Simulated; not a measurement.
# Rb3Hg3F9, PBE: a self-consistent calculation at fixed positions

Program: an electronic-structure code (development build), plane waves with its own PAW datasets. The cell is a slab in vacuum. It was generated, and needn't be a real material.

## Input

Lengths are in Å, energies in eV and positions fractional. Keys for the starting density, mixing and convergence are left out.

```yaml
crystal:
  lattice:
    - [4.435651, 0.0, 0.0]
    - [-0.065977, -6.249847, 0.0]
    - [0.0, 0.0, 21.499998]
  atoms:
    - { symbol: Rb, position: [0.99978, 0.36235, 0.109822] }
    - { symbol: Rb, position: [0.01279, 0.856298, 0.256454] }
    - { symbol: Rb, position: [0.047096, 0.351811, 0.404926] }
    - { symbol: Hg, position: [0.511648, 0.85678, 0.114535] }
    - { symbol: Hg, position: [0.514178, 0.357146, 0.253486] }
    - { symbol: Hg, position: [0.512527, 0.856945, 0.402016] }
    - { symbol: F, position: [0.501296, 0.127864, 0.038552] }
    - { symbol: F, position: [0.504286, 0.616515, 0.188606] }
    - { symbol: F, position: [0.514791, 0.115633, 0.331668] }
    - { symbol: F, position: [0.004966, 0.876171, 0.109483] }
    - { symbol: F, position: [0.015494, 0.344656, 0.257989] }
    - { symbol: F, position: [0.02457, 0.857236, 0.40374] }
    - { symbol: F, position: [0.499875, 0.636153, 0.038423] }
    - { symbol: F, position: [0.504681, 0.125402, 0.181634] }
    - { symbol: F, position: [0.507439, 0.603454, 0.330503] }
kpoints:
  mp_grid: { grid: [4, 3, 1], shift: [0.0, 0.5, 0.0] }
magnetization:
  spin_polarized: false
scf:
  occupations: { method: fermi_dirac }
  lower_state_search: "off"
hamiltonian:
  pseudopotentials: { kind: paw }
  xc: pbe
basis:
  ecutwfc: 420
```

## Result

- Free energy: -58517.9053 eV per cell, -3901.1937 eV per atom (its zero depends on the PAW datasets)
- Energy extrapolated to zero smearing: -58517.8024 eV per cell
- Valence electrons: 150
- k-points at the start of the run: 7
- Spin: not polarised

Electrons near each atom are the smooth valence density's integral over a sphere (radii in Å: Rb 1.40, Hg 1.40, F 0.96). The spheres may overlap, only waves up to 11 Å⁻¹ are summed, and the values aren't ionic charges.

| Atom | Electrons |
|---|---|
| Rb 1 | 7.44 |
| Rb 2 | 7.45 |
| Rb 3 | 7.43 |
| Hg 4 | 18.49 |
| Hg 5 | 18.62 |
| Hg 6 | 18.57 |
| F 7 | 6.54 |
| F 8 | 6.70 |
| F 9 | 6.68 |
| F 10 | 6.65 |
| F 11 | 6.69 |
| F 12 | 6.65 |
| F 13 | 6.57 |
| F 14 | 6.70 |
| F 15 | 6.68 |

Long-wave Fourier components of the smooth valence density, as its integral over the cell times exp(-iG·r), in electrons:

| h k l | d, Å | Re | Im |
|---|---|---|---|
| 0 0 1 | 21.500 | 9.29 | -107 |
| 0 0 2 | 10.750 | -21.3 | -4.00 |
| 0 0 3 | 7.167 | 5.81 | -30.5 |
| 0 1 0 | 6.250 | 11.4 | 12.3 |
| 0 1 1 | 6.001 | 2.21 | -3.40 |
| 0 1 -1 | 6.001 | -2.04 | 2.02 |
| 0 1 2 | 5.403 | 17.0 | 18.1 |
| 0 1 -2 | 5.403 | 15.1 | 21.2 |
| 0 0 4 | 5.375 | -20.9 | -3.15 |
| 0 1 3 | 4.710 | 31.2 | -33.6 |
| 0 1 -3 | 4.710 | -38.8 | 25.3 |
| 1 0 0 | 4.435 | -48.4 | 1.06 |
| 1 0 1 | 4.344 | -9.36 | 35.3 |
| 1 0 -1 | 4.344 | -11.8 | -31.9 |

This state isn't known to be the ground state.
